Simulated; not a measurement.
# Nb2F12Rb4, PBE: a self-consistent calculation at fixed positions

Program: an electronic-structure code (development build), plane waves with its own PAW datasets. The cell is a slab in vacuum. It was generated, and needn't be a real material.

## Input

Lengths are in Å, energies in eV and positions fractional. Keys for the starting density, mixing and convergence are left out.

```yaml
crystal:
  lattice:
    - [4.802454, 0.0, 0.0]
    - [-0.125311, -6.183971, 0.0]
    - [0.0, 0.0, 18.341375]
  atoms:
    - { symbol: Nb, position: [0.032849, 0.352902, 0.216008] }
    - { symbol: Nb, position: [0.006738, 0.883929, 0.517211] }
    - { symbol: F, position: [0.805862, 0.357342, 0.134573] }
    - { symbol: F, position: [0.779909, 0.90746, 0.417643] }
    - { symbol: F, position: [0.793572, 0.575183, 0.271533] }
    - { symbol: F, position: [0.787213, 0.073612, 0.558635] }
    - { symbol: F, position: [0.778484, 0.152758, 0.280417] }
    - { symbol: F, position: [0.742285, 0.638621, 0.553082] }
    - { symbol: F, position: [0.251202, 0.885924, 0.027884] }
    - { symbol: F, position: [0.162413, 0.348308, 0.312824] }
    - { symbol: F, position: [0.17924, 0.601264, 0.188975] }
    - { symbol: F, position: [0.202055, 0.109099, 0.462837] }
    - { symbol: F, position: [0.180018, 0.135381, 0.180104] }
    - { symbol: F, position: [0.173096, 0.63222, 0.466749] }
    - { symbol: Rb, position: [0.350393, 0.368216, 0.02608] }
    - { symbol: Rb, position: [0.323733, 0.868097, 0.307486] }
    - { symbol: Rb, position: [0.659996, 0.884538, 0.134844] }
    - { symbol: Rb, position: [0.676606, 0.37052, 0.411285] }
kpoints:
  mp_grid: { grid: [4, 3, 1], shift: [0.5, 0.5, 0.0] }
magnetization:
  spin_polarized: false
scf:
  occupations: { method: fermi_dirac }
  lower_state_search: "off"
hamiltonian:
  pseudopotentials: { kind: paw }
  xc: pbe
basis:
  ecutwfc: 420
```

## Result

- Free energy: -31887.5174 eV per cell, -1771.5287 eV per atom (its zero depends on the PAW datasets)
- Energy extrapolated to zero smearing: -31887.3425 eV per cell
- Valence electrons: 146
- k-points at the start of the run: 6
- Spin: not polarised

Electrons near each atom are the smooth valence density's integral over a sphere (radii in Å: Nb 1.40, F 0.96, Rb 1.40). The spheres may overlap, only waves up to 11 Å⁻¹ are summed, and the values aren't ionic charges.

| Atom | Electrons |
|---|---|
| Nb 1 | 13.46 |
| Nb 2 | 11.93 |
| F 3 | 6.80 |
| F 4 | 6.67 |
| F 5 | 6.72 |
| F 6 | 6.79 |
| F 7 | 6.71 |
| F 8 | 6.67 |
| F 9 | 6.63 |
| F 10 | 6.77 |
| F 11 | 6.86 |
| F 12 | 6.72 |
| F 13 | 6.94 |
| F 14 | 6.70 |
| Rb 15 | 7.43 |
| Rb 16 | 7.45 |
| Rb 17 | 7.45 |
| Rb 18 | 7.45 |

Long-wave Fourier components of the smooth valence density, as its integral over the cell times exp(-iG·r), in electrons:

| h k l | d, Å | Re | Im |
|---|---|---|---|
| 0 0 1 | 18.341 | -26.8 | -72.9 |
| 0 0 2 | 9.171 | 9.90 | -12.3 |
| 0 1 0 | 6.184 | 3.83 | -4.85 |
| 0 0 3 | 6.114 | -25.6 | 8.75 |
| 0 1 1 | 5.860 | -24.8 | -2.32 |
| 0 1 -1 | 5.860 | 3.43 | -19.3 |
| 0 1 2 | 5.127 | 18.1 | 18.2 |
| 0 1 -2 | 5.127 | 17.5 | 17.8 |
| 1 0 0 | 4.801 | 27.0 | 0.28 |
| 1 0 1 | 4.645 | -19.2 | -31.8 |
| 1 0 -1 | 4.645 | -10.1 | -2.67 |
| 0 0 4 | 4.585 | 25.6 | -1.71 |
| 0 1 3 | 4.348 | -0.98 | -10.8 |
| 0 1 -3 | 4.348 | -5.71 | 1.36 |

This state isn't known to be the ground state.
